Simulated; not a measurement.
# Ba4Te4Se4Ge2, PBE: a self-consistent calculation at fixed positions

Program: an electronic-structure code (development build), plane waves with its own PAW datasets. The cell is a slab in vacuum. It was generated, and needn't be a real material.

## Input

Lengths are in Å, energies in eV and positions fractional. Keys for the starting density, mixing and convergence are left out.

```yaml
crystal:
  lattice:
    - [7.344098, 0.0, 0.0]
    - [-0.006206, 7.211465, 0.0]
    - [0.0, 0.0, 16.983881]
  atoms:
    - { symbol: Ba, position: [0.141484, 0.256506, 0.127439] }
    - { symbol: Ba, position: [0.715158, 0.740634, 0.061459] }
    - { symbol: Te, position: [0.387405, 0.248219, 0.307563] }
    - { symbol: Te, position: [0.088987, 0.7484, 0.387436] }
    - { symbol: Se, position: [0.828857, 0.498669, 0.211702] }
    - { symbol: Se, position: [0.621003, 0.001498, 0.489837] }
    - { symbol: Se, position: [0.624996, 0.514614, 0.485789] }
    - { symbol: Se, position: [0.837091, 0.007173, 0.220995] }
    - { symbol: Ge, position: [0.439524, 0.254083, 0.454638] }
    - { symbol: Ge, position: [0.029749, 0.737975, 0.241613] }
    - { symbol: Ba, position: [0.933763, 0.247928, 0.377603] }
    - { symbol: Ba, position: [0.538478, 0.753554, 0.324403] }
    - { symbol: Te, position: [0.585546, 0.245003, 0.026028] }
    - { symbol: Te, position: [0.300136, 0.743707, 0.149697] }
kpoints:
  mp_grid: { grid: [3, 3, 1], shift: [0.0, 0.5, 0.0] }
magnetization:
  spin_polarized: false
scf:
  occupations: { method: fermi_dirac }
  lower_state_search: "off"
hamiltonian:
  pseudopotentials: { kind: paw }
  xc: pbe
basis:
  ecutwfc: 420
```

## Result

- Free energy: -82197.7068 eV per cell, -5871.2648 eV per atom (its zero depends on the PAW datasets)
- Energy extrapolated to zero smearing: -82197.6025 eV per cell
- Valence electrons: 196
- k-points at the start of the run: 5
- Spin: not polarised

Electrons near each atom are the smooth valence density's integral over a sphere (radii in Å: Ba 1.40, Te 1.40, Se 1.40, Ge 1.40). The spheres may overlap, only waves up to 11 Å⁻¹ are summed, and the values aren't ionic charges.

| Atom | Electrons |
|---|---|
| Ba 1 | 7.32 |
| Ba 2 | 7.31 |
| Te 3 | 14.17 |
| Te 4 | 14.16 |
| Se 5 | 15.10 |
| Se 6 | 14.94 |
| Se 7 | 14.92 |
| Se 8 | 15.05 |
| Ge 9 | 12.96 |
| Ge 10 | 13.16 |
| Ba 11 | 7.31 |
| Ba 12 | 7.34 |
| Te 13 | 14.03 |
| Te 14 | 14.21 |

Long-wave Fourier components of the smooth valence density, as its integral over the cell times exp(-iG·r), in electrons:

| h k l | d, Å | Re | Im |
|---|---|---|---|
| 0 0 1 | 16.984 | -25.9 | -117 |
| 0 0 2 | 8.492 | 1.94 | 4.26 |
| 1 0 0 | 7.344 | -19.1 | 23.0 |
| 0 1 0 | 7.212 | -1.83 | 0.11 |
| 1 0 1 | 6.741 | 18.0 | -17.9 |
| 1 0 -1 | 6.741 | 14.1 | 12.3 |
| 0 1 1 | 6.638 | 11.2 | 5.13 |
| 0 1 -1 | 6.638 | -13.7 | 1.69 |
| 0 0 3 | 5.661 | -27.1 | -11.7 |
| 1 0 2 | 5.555 | -44.5 | 9.29 |
| 1 0 -2 | 5.555 | -59.6 | 22.0 |
| 0 1 2 | 5.497 | 10.9 | -22.7 |
| 0 1 -2 | 5.497 | -10.5 | -26.4 |
| 1 -1 0 | 5.148 | -6.09 | -31.9 |

This state isn't known to be the ground state.
